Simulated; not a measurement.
# CrS, PBE +U: a self-consistent calculation at fixed positions

Program: an electronic-structure code (development build), plane waves with its own PAW datasets. The cell is a known structure type with other elements put in, at an estimated volume. It was generated, and needn't be a real material.

## Input

Lengths are in Å, energies in eV and positions fractional. Keys for the starting density, mixing and convergence are left out.

```yaml
crystal:
  lattice:
    - [0.0, 2.81599737, 2.81599737]
    - [2.81599737, 0.0, 2.81599737]
    - [2.81599737, 2.81599737, 0.0]
  atoms:
    - { symbol: Cr, position: [0.0, 0.0, 0.0], spin: 4.0 }
    - { symbol: S, position: [0.25, 0.25, 0.25] }
kpoints:
  mp_grid: { grid: [6, 6, 6], shift: [0.0, 0.0, 0.0] }
magnetization:
  spin_polarized: true
scf:
  occupations: { method: fermi_dirac, width: 0.0464 }
hamiltonian:
  pseudopotentials: { kind: paw }
  xc: pbe
  hubbard:
    projectors: all-electron-ortho-atomic
    sites: [{ species: Cr, l: d, u_eff: 2.09 }]
basis:
  ecutwfc: 420
```

## Result

- Free energy: -4279.5228 eV per cell, -2139.7614 eV per atom (its zero depends on the PAW datasets)
- Energy extrapolated to zero smearing: -4279.5184 eV per cell
- Valence electrons: 20
- k-points at the start of the run: 16
- Spin: collinear
- Total spin moment of the cell: about 4.0 μB

Electrons near each atom are the smooth valence density's integral over a sphere (radii in Å: Cr 1.40, S 1.32). The spheres may overlap, only waves up to 11 Å⁻¹ are summed, and the values aren't ionic charges. The spin moments are the program's own, from other spheres that don't overlap.

| Atom | Electrons | Spin moment, μB |
|---|---|---|
| Cr 1 | 13.08 | 3.53 |
| S 2 | 5.43 | -0.19 |

Eigenvalues of the Hubbard occupation matrices (spin up; spin down):

- Cr 1 3d: 0.83 0.83 0.83 0.96 0.96; 0.04 0.04 0.09 0.09 0.09

Long-wave Fourier components of the smooth valence density, as the integral over the cell of the density times exp(-iG·r), in electrons:

| h k l | d, Å | Re | Im |
|---|---|---|---|
| 0 0 1 | 3.252 | 9.82 | -3.02 |
| 0 1 0 | 3.252 | 9.82 | -3.02 |
| 1 0 0 | 3.252 | 9.82 | -3.02 |
| 1 1 1 | 3.252 | 9.82 | 3.02 |
| 0 1 1 | 2.816 | 6.67 | 0.00 |
| 1 0 1 | 2.816 | 6.67 | 0.00 |
| 1 1 0 | 2.816 | 6.67 | 0.00 |
| 0 1 -1 | 1.991 | 7.46 | 0.00 |
| 1 0 -1 | 1.991 | 7.46 | 0.00 |
| 1 1 2 | 1.991 | 7.46 | 0.00 |
| 1 2 1 | 1.991 | 7.46 | 0.00 |
| 1 -1 0 | 1.991 | 7.46 | 0.00 |
| 2 1 1 | 1.991 | 7.46 | 0.00 |
| 0 1 2 | 1.698 | 5.49 | 0.21 |

This state isn't known to be the ground state.
